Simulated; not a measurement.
# PdBr4Rb3, PBE: a self-consistent calculation at fixed positions

Program: an electronic-structure code (development build), plane waves with its own PAW datasets. The system is an isolated atom, molecule or cluster in a periodic box.

## Input

Lengths are in Å, energies in eV and positions fractional. Keys for the starting density, mixing and convergence are left out.

```yaml
crystal:
  lattice:
    - [15.066688, 0.0, 0.0]
    - [0.0, 15.066688, 0.0]
    - [0.0, 0.0, 15.066688]
  atoms:
    - { symbol: Pd, position: [0.5, 0.5, 0.5] }
    - { symbol: Br, position: [0.427491626, 0.392677372, 0.418001737] }
    - { symbol: Br, position: [0.572508374, 0.607322628, 0.581998263] }
    - { symbol: Br, position: [0.572508374, 0.392677372, 0.581998263] }
    - { symbol: Br, position: [0.427491626, 0.607322628, 0.418001737] }
    - { symbol: Rb, position: [0.762905511, 0.5, 0.602114516] }
    - { symbol: Rb, position: [0.613467736, 0.274626988, 0.397885484] }
    - { symbol: Rb, position: [0.386532264, 0.725373012, 0.602114516] }
kpoints:
  mp_grid: { grid: [1, 1, 1], shift: [0.0, 0.0, 0.0] }
magnetization:
  spin_polarized: false
scf:
  occupations: { method: fermi_dirac, width: 0.0116 }
  lower_state_search: "off"
hamiltonian:
  pseudopotentials: { kind: paw }
  xc: pbe
basis:
  ecutwfc: 420
```

## Result

- Free energy: -27912.7147 eV per cell, -3489.0893 eV per atom (its zero depends on the PAW datasets)
- Energy extrapolated to zero smearing: -27912.7041 eV per cell
- Valence electrons: 73
- k-points at the start of the run: 1
- Spin: not polarised

Electrons near each atom are the smooth valence density's integral over a sphere (radii in Å: Pd 1.40, Br 1.40, Rb 1.40). The spheres may overlap, only waves up to 11 Å⁻¹ are summed, and the values aren't ionic charges.

| Atom | Electrons |
|---|---|
| Pd 1 | 17.73 |
| Br 2 | 6.20 |
| Br 3 | 6.23 |
| Br 4 | 6.22 |
| Br 5 | 6.20 |
| Rb 6 | 7.44 |
| Rb 7 | 7.43 |
| Rb 8 | 7.43 |

Long-wave Fourier components of the smooth valence density, as its integral over the cell times exp(-iG·r), in electrons:

| h k l | d, Å | Re | Im |
|---|---|---|---|
| 0 0 1 | 15.067 | -62.1 | 4.89 |
| 0 1 0 | 15.067 | -50.5 | -0.15 |
| 1 0 0 | 15.067 | -54.6 | 8.42 |
| 0 1 1 | 10.654 | 34.8 | -4.63 |
| 0 1 -1 | 10.654 | 53.4 | 4.86 |
| 1 0 1 | 10.654 | 43.1 | -6.14 |
| 1 0 -1 | 10.654 | 52.0 | -6.91 |
| 1 1 0 | 10.654 | 47.8 | -8.03 |
| 1 -1 0 | 10.654 | 27.2 | -7.97 |
| 1 1 1 | 8.699 | -26.8 | 5.84 |
| 1 1 -1 | 8.699 | -56.7 | 6.63 |
| 1 -1 1 | 8.699 | -24.5 | 5.85 |
| 1 -1 -1 | 8.699 | -27.0 | 6.51 |
| 0 0 2 | 7.533 | 36.0 | -7.13 |

This state isn't known to be the ground state.
